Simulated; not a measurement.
# AuIn2, BLYP: a self-consistent calculation at fixed positions

Program: an electronic-structure code (development build), plane waves with its own PAW datasets. The cell matches entry 9009001 of the Crystallography Open Database, at 1.026 times its volume per atom.

## Input

Lengths are in Å, energies in eV and positions fractional. Keys for the starting density, mixing and convergence are left out.

```yaml
crystal:
  lattice:
    - [0.0, 3.27940994, 3.27940994]
    - [3.27940994, 0.0, 3.27940994]
    - [3.27940994, 3.27940994, 0.0]
  atoms:
    - { symbol: Au, position: [0.0, 0.0, 0.0] }
    - { symbol: In, position: [0.25, 0.25, 0.25] }
    - { symbol: In, position: [0.75, 0.75, 0.75] }
kpoints:
  mp_grid: { grid: [5, 5, 5], shift: [0.0, 0.0, 0.0] }
magnetization:
  spin_polarized: false
scf:
  occupations: { method: fermi_dirac }
  lower_state_search: "off"
hamiltonian:
  pseudopotentials: { kind: paw }
  xc: blyp
basis:
  ecutwfc: 420
```

## Result

- Free energy: -24404.2176 eV per cell, -8134.7392 eV per atom (its zero depends on the PAW datasets)
- Energy extrapolated to zero smearing: -24404.1975 eV per cell
- Valence electrons: 45
- k-points at the start of the run: 10
- Spin: not polarised

Electrons near each atom are the smooth valence density's integral over a sphere (radii in Å: Au 1.40, In 1.40). The spheres may overlap, only waves up to 11 Å⁻¹ are summed, and the values aren't ionic charges.

| Atom | Electrons |
|---|---|
| Au 1 | 17.99 |
| In 2 | 11.50 |
| In 3 | 11.50 |

Long-wave Fourier components of the smooth valence density, as its integral over the cell times exp(-iG·r), in electrons:

| h k l | d, Å | Re | Im |
|---|---|---|---|
| 1 1 1 | 3.787 | 13.9 | 0.00 |
| 0 0 1 | 3.787 | 13.9 | 0.00 |
| 0 1 0 | 3.787 | 13.9 | 0.00 |
| 1 0 0 | 3.787 | 13.9 | 0.00 |
| 0 1 1 | 3.279 | -3.67 | 0.00 |
| 1 0 1 | 3.279 | -3.67 | 0.00 |
| 1 1 0 | 3.279 | -3.67 | 0.00 |
| 1 1 2 | 2.319 | 20.3 | 0.00 |
| 1 2 1 | 2.319 | 20.3 | 0.00 |
| 1 -1 0 | 2.319 | 20.3 | 0.00 |
| 2 1 1 | 2.319 | 20.3 | 0.00 |
| 0 1 -1 | 2.319 | 20.3 | 0.00 |
| 1 0 -1 | 2.319 | 20.3 | 0.00 |
| 0 1 2 | 1.978 | 6.83 | 0.00 |

This state isn't known to be the ground state.
